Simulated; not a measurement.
# Ge2BLi4TaCuN2, a composed functional: a self-consistent calculation at fixed positions

Program: an electronic-structure code (development build), plane waves with its own PAW datasets. The cell is a stack of two films. It was generated, and needn't be a real material.

## Input

Lengths are in Å, energies in eV and positions fractional. Keys for the starting density, mixing and convergence are left out.

```yaml
crystal:
  lattice:
    - [3.788409, 0.021514, -0.012253]
    - [-1.875573, 3.380359, 0.066567]
    - [-0.04167, 0.237338, 12.991778]
  atoms:
    - { symbol: Ge, position: [0.230784, 0.412523, 0.341993] }
    - { symbol: Ge, position: [0.332101, 0.460432, 0.059899] }
    - { symbol: B, position: [0.984148, 0.835262, 0.42001] }
    - { symbol: Li, position: [0.580535, 0.139993, 0.507341] }
    - { symbol: Li, position: [0.599919, 0.134242, 0.253199] }
    - { symbol: Li, position: [0.962442, 0.809254, 0.174202] }
    - { symbol: Li, position: [0.304109, 0.471071, 0.594871] }
    - { symbol: Ta, position: [0.993831, 0.965547, 0.878659] }
    - { symbol: Cu, position: [0.654807, 0.291327, 0.72455] }
    - { symbol: "N", position: [0.652486, 0.32075, 0.843287] }
    - { symbol: "N", position: [0.348841, 0.634584, 0.915965] }
kpoints:
  mp_grid: { grid: [5, 5, 2], shift: [0.5, 0.5, 0.0] }
magnetization:
  spin_polarized: false
scf:
  occupations: { method: gaussian, width: 0.2262 }
  lower_state_search: "off"
hamiltonian:
  pseudopotentials: { kind: paw }
  xc:
    exchange: { pbe: { weight: 1.0, kappa: 1.113, mu: 0.2471 } }
    correlation: pbesol
total_charge: 1
basis:
  ecutwfc: 420
```

## Result

- Free energy: -27035.6971 eV per cell, -2457.7906 eV per atom (its zero depends on the PAW datasets)
- Energy extrapolated to zero smearing: -27035.6597 eV per cell
- Valence electrons: 84
- k-points at the start of the run: 26
- Spin: not polarised

Electrons near each atom are the smooth valence density's integral over a sphere (radii in Å: Ge 1.40, B 1.15, Li 1.40, Ta 1.40, Cu 1.40, N 1.02). The spheres may overlap, only waves up to 11 Å⁻¹ are summed, and the values aren't ionic charges.

| Atom | Electrons |
|---|---|
| Ge 1 | 12.91 |
| Ge 2 | 12.87 |
| B 3 | 2.33 |
| Li 4 | 2.66 |
| Li 5 | 2.82 |
| Li 6 | 2.70 |
| Li 7 | 2.53 |
| Ta 8 | 10.90 |
| Cu 9 | 19.40 |
| N 10 | 5.22 |
| N 11 | 4.84 |

Long-wave Fourier components of the smooth valence density, as its integral over the cell times exp(-iG·r), in electrons:

| h k l | d, Å | Re | Im |
|---|---|---|---|
| 0 0 1 | 12.985 | 11.7 | 12.1 |
| 0 0 2 | 6.493 | -10.9 | 14.1 |
| 0 0 3 | 4.328 | 9.87 | -12.2 |
| 0 1 0 | 3.389 | -17.4 | -21.8 |
| 1 0 0 | 3.323 | -9.84 | -5.31 |
| 0 1 1 | 3.309 | 8.62 | 12.1 |
| 1 -1 0 | 3.291 | 5.04 | 1.96 |
| 0 1 -1 | 3.251 | -12.1 | -0.06 |
| 0 0 4 | 3.246 | -4.44 | -6.04 |
| 1 0 1 | 3.228 | -22.6 | -11.5 |
| 1 0 -1 | 3.210 | 22.3 | 1.98 |
| 1 -1 -1 | 3.208 | -10.2 | 15.6 |
| 1 -1 1 | 3.172 | 29.4 | -8.26 |
| 0 1 2 | 3.050 | -2.95 | 20.5 |

This state isn't known to be the ground state.
